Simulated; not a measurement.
# O4F8Sb8, PBE: a self-consistent calculation at fixed positions

Program: an electronic-structure code (development build), plane waves with its own PAW datasets. The cell is a slab in vacuum. It was generated, and needn't be a real material.

## Input

Lengths are in Å, energies in eV and positions fractional. Keys for the starting density, mixing and convergence are left out.

```yaml
crystal:
  lattice:
    - [6.307888, 0.0, 0.0]
    - [0.711108, -5.979008, 0.0]
    - [0.0, 0.0, 27.27341901]
  atoms:
    - { symbol: O, position: [0.416908, 0.432277, 0.42345163] }
    - { symbol: O, position: [0.506777, 0.515623, 0.60951083] }
    - { symbol: O, position: [0.609279, 0.626469, 0.34765426] }
    - { symbol: O, position: [0.687943, 0.716636, 0.53665899] }
    - { symbol: F, position: [0.538788, 0.905198, 0.44518318] }
    - { symbol: F, position: [0.610865, 0.995507, 0.62702865] }
    - { symbol: F, position: [0.170417, 0.501878, 0.33641816] }
    - { symbol: F, position: [0.210306, 0.597657, 0.51971976] }
    - { symbol: F, position: [0.510133, 0.151153, 0.33415778] }
    - { symbol: F, position: [0.579482, 0.254398, 0.51516051] }
    - { symbol: F, position: [0.887246, 0.542163, 0.44087623] }
    - { symbol: F, position: [0.981616, 0.637679, 0.62756286] }
    - { symbol: Sb, position: [0.732779, 0.320686, 0.38831461] }
    - { symbol: Sb, position: [0.803726, 0.408942, 0.57254774] }
    - { symbol: Sb, position: [0.331726, 0.742859, 0.3892935] }
    - { symbol: Sb, position: [0.384138, 0.805361, 0.57335719] }
    - { symbol: Sb, position: [0.272303, 0.277623, 0.47771057] }
    - { symbol: Sb, position: [0.373024, 0.369921, 0.66407017] }
    - { symbol: Sb, position: [0.844681, 0.851356, 0.486084] }
    - { symbol: Sb, position: [0.919963, 0.941517, 0.66584223] }
kpoints:
  mp_grid: { grid: [3, 3, 1], shift: [0.0, 0.5, 0.0] }
magnetization:
  spin_polarized: false
scf:
  occupations: { method: fermi_dirac }
hamiltonian:
  pseudopotentials: { kind: paw }
  xc: pbe
basis:
  ecutwfc: 420
efield:
  axis: 3
  dipole_correction: true
```

## Result

- Free energy: -60601.9063 eV per cell, -3030.0953 eV per atom (its zero depends on the PAW datasets)
- Energy extrapolated to zero smearing: -60601.7313 eV per cell
- Valence electrons: 200
- k-points at the start of the run: 5
- Spin: not polarised

Electrons near each atom are the smooth valence density's integral over a sphere (radii in Å: O 0.95, F 0.96, Sb 1.40). The spheres may overlap, only waves up to 11 Å⁻¹ are summed, and the values aren't ionic charges.

| Atom | Electrons |
|---|---|
| O 1 | 5.69 |
| O 2 | 5.74 |
| O 3 | 5.47 |
| O 4 | 5.75 |
| F 5 | 6.68 |
| F 6 | 6.65 |
| F 7 | 6.56 |
| F 8 | 6.67 |
| F 9 | 6.56 |
| F 10 | 6.67 |
| F 11 | 6.68 |
| F 12 | 6.67 |
| Sb 13 | 12.73 |
| Sb 14 | 12.90 |
| Sb 15 | 12.85 |
| Sb 16 | 12.94 |
| Sb 17 | 12.94 |
| Sb 18 | 13.01 |
| Sb 19 | 13.04 |
| Sb 20 | 12.86 |

Long-wave Fourier components of the smooth valence density, as its integral over the cell times exp(-iG·r), in electrons:

| h k l | d, Å | Re | Im |
|---|---|---|---|
| 0 0 1 | 27.273 | -157 | 8.31 |
| 0 0 2 | 13.637 | 61.2 | -7.08 |
| 0 0 3 | 9.091 | 17.9 | -2.10 |
| 0 0 4 | 6.818 | -36.8 | 9.07 |
| 1 0 0 | 6.264 | -29.8 | 8.41 |
| 1 0 1 | 6.105 | 19.3 | 1.61 |
| 1 0 -1 | 6.105 | 27.6 | -18.6 |
| 0 1 0 | 5.979 | -26.5 | 9.36 |
| 0 1 1 | 5.840 | 17.6 | -0.72 |
| 0 1 -1 | 5.840 | 25.7 | -19.0 |
| 1 0 2 | 5.692 | -1.77 | -3.08 |
| 1 0 -2 | 5.692 | -14.6 | 17.8 |
| 0 1 2 | 5.476 | -2.20 | 0.26 |
| 0 1 -2 | 5.476 | -16.6 | 18.4 |

This state isn't known to be the ground state.
